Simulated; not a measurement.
# Sr2Ni2O4, r2SCAN +U: a self-consistent calculation at fixed positions

Program: an electronic-structure code (development build), plane waves with its own PAW datasets. The cell is strained, with displaced atoms. It was generated, and needn't be a real material.

## Input

Lengths are in Å, energies in eV and positions fractional. Keys for the starting density, mixing and convergence are left out.

```yaml
crystal:
  lattice:
    - [3.556937, -0.013655, -0.005384]
    - [1.809665, -8.291039, -0.031112]
    - [0.005886, -0.013601, -3.828129]
  atoms:
    - { symbol: Sr, position: [0.331655, 0.324689, 0.764366] }
    - { symbol: Sr, position: [0.694526, 0.669234, 0.279906] }
    - { symbol: Ni, position: [0.075616, 0.878105, 0.697922], spin: 2.0 }
    - { symbol: Ni, position: [0.983382, 0.122732, 0.253891], spin: 2.0 }
    - { symbol: O, position: [0.923962, 0.107708, 0.770265] }
    - { symbol: O, position: [0.032619, 0.893139, 0.21072] }
    - { symbol: O, position: [0.156377, 0.661422, 0.745716] }
    - { symbol: O, position: [0.825967, 0.35243, 0.205416] }
kpoints:
  mp_grid: { grid: [5, 2, 5], shift: [0.0, 0.5, 0.0] }
magnetization:
  spin_polarized: true
scf:
  occupations: { method: fermi_dirac, width: 0.0388 }
hamiltonian:
  pseudopotentials: { kind: paw }
  xc: r2scan
  hubbard:
    projectors: all-electron-ortho-atomic
    sites: [{ species: Ni, l: d, u_eff: 3.76 }]
basis:
  ecutwfc: 500
```

## Result

- Free energy: -21077.8906 eV per cell, -2634.7363 eV per atom (its zero depends on the PAW datasets)
- Energy extrapolated to zero smearing: -21077.8906 eV per cell
- Valence electrons: 80
- k-points at the start of the run: 25
- Spin: collinear
- Total spin moment of the cell: about 0.0 μB

Electrons near each atom are the smooth valence density's integral over a sphere (radii in Å: Sr 1.40, Ni 1.38, O 0.95). The spheres may overlap, only waves up to 11 Å⁻¹ are summed, and the values aren't ionic charges. The spin moments are the program's own, from other spheres that don't overlap.

| Atom | Electrons | Spin moment, μB |
|---|---|---|
| Sr 1 | 8.14 | 0.00 |
| Sr 2 | 8.12 | 0.00 |
| Ni 3 | 18.40 | 0.00 |
| Ni 4 | 18.16 | 0.00 |
| O 5 | 5.76 | 0.00 |
| O 6 | 5.75 | 0.01 |
| O 7 | 5.73 | -0.01 |
| O 8 | 5.69 | -0.01 |

Long-wave Fourier components of the smooth valence density, as its integral over the cell times exp(-iG·r), in electrons:

| h k l | d, Å | Re | Im |
|---|---|---|---|
| 0 1 0 | 8.284 | 19.0 | 0.05 |
| 0 2 0 | 4.142 | -7.65 | 0.06 |
| 0 0 1 | 3.828 | -2.53 | -0.38 |
| 0 1 1 | 3.484 | -14.5 | -5.20 |
| 1 1 0 | 3.483 | 31.7 | -3.05 |
| 1 0 0 | 3.472 | 36.6 | -3.13 |
| 0 1 -1 | 3.466 | 9.26 | -5.12 |
| 1 2 0 | 3.001 | 13.3 | -1.10 |
| 1 -1 0 | 2.980 | 17.7 | -3.53 |
| 0 2 1 | 2.821 | -16.2 | -2.13 |
| 0 2 -1 | 2.802 | 16.3 | -0.17 |
| 0 3 0 | 2.761 | -4.39 | -0.43 |
| 1 1 1 | 2.582 | -23.8 | 1.35 |
| 1 0 1 | 2.574 | 15.8 | -0.33 |

This state isn't known to be the ground state.
